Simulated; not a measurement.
# Se4In2Zn, a composed functional: a self-consistent calculation at fixed positions

Program: an electronic-structure code (development build), plane waves with its own PAW datasets. The cell matches entry 1537376 of the Crystallography Open Database, at 1.016 times its volume per atom.

## Input

Lengths are in Å, energies in eV and positions fractional. Keys for the starting density, mixing and convergence are left out.

```yaml
crystal:
  lattice:
    - [0.0, 5.741856, 0.0]
    - [5.741856, 0.0, 0.0]
    - [2.870928, 2.870928, -5.74085]
  atoms:
    - { symbol: Se, position: [0.35, 0.39, 0.74] }
    - { symbol: Se, position: [0.61, 0.09, 0.26] }
    - { symbol: Se, position: [0.91, 0.87, 0.74] }
    - { symbol: Se, position: [0.13, 0.65, 0.26] }
    - { symbol: In, position: [0.75, 0.25, 0.5] }
    - { symbol: Zn, position: [0.0, 0.0, 0.0] }
    - { symbol: In, position: [0.5, 0.5, 0.0] }
kpoints:
  mp_grid: { grid: [4, 4, 3], shift: [0.0, 0.0, 0.0] }
magnetization:
  spin_polarized: false
scf:
  occupations: { method: fermi_dirac }
  lower_state_search: "off"
hamiltonian:
  pseudopotentials: { kind: paw }
  xc: { exchange: r2scan, correlation: pbe }
total_charge: 2
basis:
  ecutwfc: 500
```

## Result

- Free energy: -36475.5559 eV per cell, -5210.7937 eV per atom (its zero depends on the PAW datasets)
- Energy extrapolated to zero smearing: -36475.4515 eV per cell
- Valence electrons: 100
- k-points at the start of the run: 26
- Spin: not polarised

Electrons near each atom are the smooth valence density's integral over a sphere (radii in Å: Se 1.40, In 1.40, Zn 1.40). The spheres may overlap, only waves up to 11 Å⁻¹ are summed, and the values aren't ionic charges.

| Atom | Electrons |
|---|---|
| Se 1 | 14.87 |
| Se 2 | 14.87 |
| Se 3 | 14.87 |
| Se 4 | 14.87 |
| In 5 | 11.33 |
| Zn 6 | 11.16 |
| In 7 | 11.35 |

Long-wave Fourier components of the smooth valence density, as its integral over the cell times exp(-iG·r), in electrons:

| h k l | d, Å | Re | Im |
|---|---|---|---|
| 0 0 1 | 5.741 | 7.02 | 0.00 |
| 0 1 0 | 5.136 | 2.33 | -5.28 |
| 0 1 1 | 5.136 | 2.33 | 5.28 |
| 1 0 0 | 5.136 | 2.33 | 5.28 |
| 1 0 1 | 5.136 | 2.33 | -5.28 |
| 1 1 1 | 4.060 | 8.95 | 0.00 |
| 1 -1 0 | 4.060 | 8.95 | 0.00 |
| 1 1 0 | 3.315 | 25.1 | 45.1 |
| 1 1 2 | 3.315 | 25.1 | -45.2 |
| 1 -1 1 | 3.315 | 25.1 | 45.1 |
| 1 -1 -1 | 3.315 | 25.1 | -45.1 |
| 0 1 2 | 3.185 | -1.38 | -11.4 |
| 0 1 -1 | 3.185 | -1.38 | 11.4 |
| 1 0 2 | 3.185 | -1.38 | 11.4 |

This state isn't known to be the ground state.
